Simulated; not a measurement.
# C3Tm, PBE: a self-consistent calculation at fixed positions

Program: an electronic-structure code (development build), plane waves with its own PAW datasets. The cell is a known structure type with other elements put in, at an estimated volume. It was generated, and needn't be a real material.

## Input

Lengths are in Å, energies in eV and positions fractional. Keys for the starting density, mixing and convergence are left out.

```yaml
crystal:
  lattice:
    - [3.481549, 0.0, 0.0]
    - [0.0, 3.481549, 0.0]
    - [0.0, 0.0, 3.481549]
  atoms:
    - { symbol: C, position: [0.0, 0.5, 0.5] }
    - { symbol: C, position: [0.5, 0.0, 0.5] }
    - { symbol: C, position: [0.5, 0.5, 0.0] }
    - { symbol: Tm, position: [0.0, 0.0, 0.0] }
kpoints:
  mp_grid: { grid: [5, 5, 5], shift: [0.0, 0.0, 0.0] }
magnetization:
  spin_polarized: false
scf:
  occupations: { method: fermi_dirac }
  lower_state_search: "off"
hamiltonian:
  pseudopotentials: { kind: paw }
  xc: pbe
basis:
  ecutwfc: 420
```

## Result

- Free energy: -13656.1222 eV per cell, -3414.0306 eV per atom (its zero depends on the PAW datasets)
- Energy extrapolated to zero smearing: -13656.0274 eV per cell
- Valence electrons: 35
- k-points at the start of the run: 10
- Spin: not polarised

Electrons near each atom are the smooth valence density's integral over a sphere (radii in Å: C 1.06, Tm 1.40). The spheres may overlap, only waves up to 11 Å⁻¹ are summed, and the values aren't ionic charges.

| Atom | Electrons |
|---|---|
| C 1 | 3.29 |
| C 2 | 3.29 |
| C 3 | 3.29 |
| Tm 4 | 21.33 |

Long-wave Fourier components of the smooth valence density, as its integral over the cell times exp(-iG·r), in electrons:

| h k l | d, Å | Re | Im |
|---|---|---|---|
| 0 0 1 | 3.482 | 14.5 | 0.00 |
| 0 1 0 | 3.482 | 14.5 | 0.00 |
| 1 0 0 | 3.482 | 14.5 | 0.00 |
| 0 1 1 | 2.462 | 12.0 | 0.00 |
| 0 1 -1 | 2.462 | 12.0 | 0.00 |
| 1 0 1 | 2.462 | 12.0 | 0.00 |
| 1 0 -1 | 2.462 | 12.0 | 0.00 |
| 1 1 0 | 2.462 | 12.0 | 0.00 |
| 1 -1 0 | 2.462 | 12.0 | 0.00 |
| 1 1 1 | 2.010 | 14.8 | 0.00 |
| 1 1 -1 | 2.010 | 14.8 | 0.00 |
| 1 -1 1 | 2.010 | 14.8 | 0.00 |
| 1 -1 -1 | 2.010 | 14.8 | 0.00 |
| 0 0 2 | 1.741 | 12.0 | 0.00 |

This state isn't known to be the ground state.
